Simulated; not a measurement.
# Gd2H4, r2SCAN +U: a self-consistent calculation at fixed positions

Program: an electronic-structure code (development build), plane waves with its own PAW datasets. The cell matches entry 9009015 of the Crystallography Open Database, at 1.020 times its volume per atom.

## Input

Lengths are in Å, energies in eV and positions fractional. Keys for the starting density, mixing and convergence are left out.

```yaml
crystal:
  lattice:
    - [2.66930414, 2.66930414, 5.33860829]
    - [5.33860829, 2.66930414, 2.66930414]
    - [2.66930414, 5.33860829, 2.66930414]
  atoms:
    - { symbol: Gd, position: [0.0, 0.0, 0.0], spin: 7.0 }
    - { symbol: Gd, position: [0.5, 0.5, 0.5], spin: 7.0 }
    - { symbol: H, position: [0.125, 0.125, 0.125] }
    - { symbol: H, position: [0.625, 0.625, 0.625] }
    - { symbol: H, position: [0.375, 0.375, 0.375] }
    - { symbol: H, position: [0.875, 0.875, 0.875] }
kpoints:
  mp_grid: { grid: [6, 6, 6], shift: [0.0, 0.0, 0.0] }
magnetization:
  spin_polarized: true
scf:
  occupations: { method: gaussian, width: 0.1885 }
hamiltonian:
  pseudopotentials: { kind: paw }
  xc: r2scan
  hubbard:
    projectors: all-electron-ortho-atomic
    sites: [{ species: Gd, l: f, u_eff: 3.51 }]
total_charge: 1
basis:
  ecutwfc: 500
```

## Result

- Free energy: -18771.6345 eV per cell, -3128.6057 eV per atom (its zero depends on the PAW datasets)
- Energy extrapolated to zero smearing: -18771.6237 eV per cell
- Valence electrons: 39
- k-points at the start of the run: 32
- Spin: collinear
- Total spin moment of the cell: about 14.7 μB

Electrons near each atom are the smooth valence density's integral over a sphere (radii in Å: Gd 1.40, H 0.66). The spheres may overlap, only waves up to 11 Å⁻¹ are summed, and the values aren't ionic charges. The spin moments are the program's own, from other spheres that don't overlap.

| Atom | Electrons | Spin moment, μB |
|---|---|---|
| Gd 1 | 15.49 | 6.96 |
| Gd 2 | 15.49 | 6.96 |
| H 3 | 0.68 | -0.01 |
| H 4 | 0.68 | -0.01 |
| H 5 | 0.68 | -0.01 |
| H 6 | 0.68 | -0.01 |

Long-wave Fourier components of the smooth valence density, as its integral over the cell times exp(-iG·r), in electrons:

| h k l | d, Å | Re | Im |
|---|---|---|---|
| 1 1 0 | 3.082 | 21.2 | 0.00 |
| 0 1 1 | 3.082 | 21.2 | 0.00 |
| 1 0 1 | 3.082 | 21.2 | 0.00 |
| 2 2 2 | 3.082 | 21.2 | 0.00 |
| 1 2 1 | 2.669 | 15.8 | 0.00 |
| 2 1 1 | 2.669 | 15.8 | 0.00 |
| 1 1 2 | 2.669 | 15.8 | 0.00 |
| 0 1 -1 | 1.887 | 13.7 | 0.00 |
| 1 0 -1 | 1.887 | 13.7 | 0.00 |
| 1 -1 0 | 1.887 | 13.7 | 0.00 |
| 3 3 2 | 1.887 | 13.7 | 0.00 |
| 2 3 3 | 1.887 | 13.7 | 0.00 |
| 3 2 3 | 1.887 | 13.7 | 0.00 |
| 0 2 0 | 1.610 | 8.56 | 0.00 |

This state isn't known to be the ground state.
